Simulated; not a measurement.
# SmGe, PBE: a self-consistent calculation at fixed positions

Program: an electronic-structure code (development build), plane waves with its own PAW datasets. The cell is a known structure type with other elements put in, then strained and with its atoms displaced. It was generated, and needn't be a real material.

## Input

Lengths are in Å, energies in eV and positions fractional. Keys for the starting density, mixing and convergence are left out.

```yaml
crystal:
  lattice:
    - [0.064292, 2.69335, 2.643011]
    - [2.787052, -0.144577, 2.85188]
    - [2.622593, 2.737761, 0.019882]
  atoms:
    - { symbol: Sm, position: [0.983176, 0.029135, 0.97676] }
    - { symbol: Ge, position: [0.44418, 0.477927, 0.524059] }
kpoints:
  mp_grid: { grid: [6, 5, 6], shift: [0.0, 0.5, 0.5] }
magnetization:
  spin_polarized: true
scf:
  occupations: { method: fermi_dirac, width: 0.0378 }
hamiltonian:
  pseudopotentials: { kind: paw }
  xc: pbe
basis:
  ecutwfc: 420
```

## Result

- Free energy: -12538.8432 eV per cell, -6269.4216 eV per atom (its zero depends on the PAW datasets)
- Energy extrapolated to zero smearing: -12538.8265 eV per cell
- Valence electrons: 30
- k-points at the start of the run: 90
- Spin: collinear
- Total spin moment of the cell: about 5.5 μB

Electrons near each atom are the smooth valence density's integral over a sphere (radii in Å: Sm 1.40, Ge 1.40). The spheres may overlap, only waves up to 11 Å⁻¹ are summed, and the values aren't ionic charges. The spin moments are the program's own, from other spheres that don't overlap.

| Atom | Electrons | Spin moment, μB |
|---|---|---|
| Sm 1 | 14.07 | 5.16 |
| Ge 2 | 13.31 | 0.01 |

Long-wave Fourier components of the smooth valence density, as its integral over the cell times exp(-iG·r), in electrons:

| h k l | d, Å | Re | Im |
|---|---|---|---|
| 0 1 0 | 3.353 | -0.75 | -3.21 |
| 1 1 1 | 3.131 | -0.34 | -2.71 |
| 0 0 1 | 3.091 | -0.91 | 2.82 |
| 1 0 0 | 3.029 | -0.44 | -2.44 |
| 1 0 1 | 2.782 | 16.8 | 3.82 |
| 1 1 0 | 2.726 | 15.9 | 3.75 |
| 0 1 1 | 2.664 | 16.6 | -0.39 |
| 0 1 -1 | 2.014 | 11.9 | 0.41 |
| 1 2 1 | 1.989 | 11.4 | 2.73 |
| 1 -1 0 | 1.956 | 11.6 | 2.89 |
| 1 1 2 | 1.894 | 11.3 | 2.27 |
| 2 1 1 | 1.886 | 9.84 | 5.19 |
| 1 0 -1 | 1.831 | 10.2 | 3.07 |
| 1 -1 1 | 1.730 | -2.91 | 1.24 |

This state isn't known to be the ground state. An open f shell has many self-consistent states, and a run often ends in a higher one.
